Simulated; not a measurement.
# Rb2PdCl6, a composed functional: a self-consistent calculation at fixed positions

Program: an electronic-structure code (development build), plane waves with its own PAW datasets. The cell is a known structure type with other elements put in, at an estimated volume. It was generated, and needn't be a real material.

## Input

Lengths are in Å, energies in eV and positions fractional. Keys for the starting density, mixing and convergence are left out.

```yaml
crystal:
  lattice:
    - [0.0, 4.87563319, 4.87563319]
    - [4.87563319, 0.0, 4.87563319]
    - [4.87563319, 4.87563319, 0.0]
  atoms:
    - { symbol: Rb, position: [0.25, 0.25, 0.25] }
    - { symbol: Rb, position: [0.75, 0.75, 0.75] }
    - { symbol: Pd, position: [0.0, 0.0, 0.0] }
    - { symbol: Cl, position: [0.76, 0.24, 0.24] }
    - { symbol: Cl, position: [0.24, 0.76, 0.24] }
    - { symbol: Cl, position: [0.24, 0.76, 0.76] }
    - { symbol: Cl, position: [0.76, 0.24, 0.76] }
    - { symbol: Cl, position: [0.24, 0.24, 0.76] }
    - { symbol: Cl, position: [0.76, 0.76, 0.24] }
kpoints:
  mp_grid: { grid: [3, 3, 3], shift: [0.0, 0.0, 0.0] }
magnetization:
  spin_polarized: false
scf:
  occupations: { method: methfessel_paxton, width: 0.0106 }
  lower_state_search: "off"
hamiltonian:
  pseudopotentials: { kind: paw }
  xc:
    exchange: { pbe: { weight: 1.0, kappa: 1.103, mu: 0.2785 } }
    correlation: pbesol
basis:
  ecutwfc: 420
```

## Result

- Free energy: -20252.7605 eV per cell, -2250.3067 eV per atom (its zero depends on the PAW datasets)
- Energy extrapolated to zero smearing: -20252.7605 eV per cell
- Valence electrons: 78
- k-points at the start of the run: 4
- Spin: not polarised

Electrons near each atom are the smooth valence density's integral over a sphere (radii in Å: Rb 1.40, Pd 1.40, Cl 1.28). The spheres may overlap, only waves up to 11 Å⁻¹ are summed, and the values aren't ionic charges.

| Atom | Electrons |
|---|---|
| Rb 1 | 7.46 |
| Rb 2 | 7.46 |
| Pd 3 | 17.45 |
| Cl 4 | 6.22 |
| Cl 5 | 6.22 |
| Cl 6 | 6.22 |
| Cl 7 | 6.22 |
| Cl 8 | 6.22 |
| Cl 9 | 6.22 |

Long-wave Fourier components of the smooth valence density, as its integral over the cell times exp(-iG·r), in electrons:

| h k l | d, Å | Re | Im |
|---|---|---|---|
| 0 0 1 | 5.630 | 17.7 | 0.00 |
| 0 1 0 | 5.630 | 17.7 | 0.00 |
| 1 0 0 | 5.630 | 17.7 | 0.00 |
| 1 1 1 | 5.630 | 17.7 | 0.00 |
| 0 1 1 | 4.876 | 12.9 | 0.00 |
| 1 0 1 | 4.876 | 12.9 | 0.00 |
| 1 1 0 | 4.876 | 12.9 | 0.00 |
| 0 1 -1 | 3.448 | 14.0 | 0.00 |
| 1 0 -1 | 3.448 | 14.0 | 0.00 |
| 1 1 2 | 3.448 | 14.0 | 0.00 |
| 1 -1 0 | 3.448 | 14.0 | 0.00 |
| 1 2 1 | 3.448 | 14.0 | 0.00 |
| 2 1 1 | 3.448 | 14.0 | 0.00 |
| 0 1 2 | 2.940 | 10.9 | 0.00 |

This state isn't known to be the ground state.
